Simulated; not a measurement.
# PtSi, PBE: a self-consistent calculation at fixed positions

Program: an electronic-structure code (development build), plane waves with its own PAW datasets. The system is an isolated atom, molecule or cluster in a periodic box.

## Input

Lengths are in Å, energies in eV and positions fractional. Keys for the starting density, mixing and convergence are left out.

```yaml
crystal:
  lattice:
    - [11.244316, 0.0, 0.0]
    - [0.0, 9.032092, 0.0]
    - [0.0, 0.0, 10.030221]
  atoms:
    - { symbol: Pt, position: [0.838654, 0.120592, 0.821448] }
    - { symbol: Si, position: [0.015752, 0.877025, 0.760988] }
kpoints:
  mp_grid: { grid: [1, 1, 1], shift: [0.0, 0.0, 0.0] }
magnetization:
  spin_polarized: false
scf:
  occupations: { method: fermi_dirac }
  lower_state_search: "off"
hamiltonian:
  pseudopotentials: { kind: paw }
  xc: pbe
basis:
  ecutwfc: 420
```

## Result

- Free energy: -13151.1657 eV per cell, -6575.5828 eV per atom (its zero depends on the PAW datasets)
- Energy extrapolated to zero smearing: -13151.0483 eV per cell
- Valence electrons: 22
- k-points at the start of the run: 1
- Spin: not polarised

Electrons near each atom are the smooth valence density's integral over a sphere (radii in Å: Pt 1.40, Si 1.40). The spheres may overlap, only waves up to 11 Å⁻¹ are summed, and the values aren't ionic charges.

| Atom | Electrons |
|---|---|
| Pt 1 | 16.51 |
| Si 2 | 2.46 |

Long-wave Fourier components of the smooth valence density, as its integral over the cell times exp(-iG·r), in electrons:

| h k l | d, Å | Re | Im |
|---|---|---|---|
| 1 0 0 | 11.244 | 12.7 | 14.5 |
| 0 0 1 | 10.030 | 7.71 | 18.9 |
| 0 1 0 | 9.032 | 14.8 | -9.47 |
| 1 0 1 | 7.485 | -8.33 | 17.0 |
| 1 0 -1 | 7.485 | 16.4 | -4.89 |
| 1 1 0 | 7.042 | 18.1 | 6.00 |
| 1 -1 0 | 7.042 | -1.24 | 14.1 |
| 0 1 1 | 6.712 | 13.3 | 8.08 |
| 0 1 -1 | 6.712 | -2.74 | -17.4 |
| 1 1 1 | 5.763 | 1.46 | 17.4 |
| 1 1 -1 | 5.763 | 11.8 | -13.8 |
| 1 -1 1 | 5.763 | -13.1 | 5.50 |
| 1 -1 -1 | 5.763 | 10.9 | 7.57 |
| 2 0 0 | 5.622 | -4.25 | 13.5 |

This state isn't known to be the ground state.
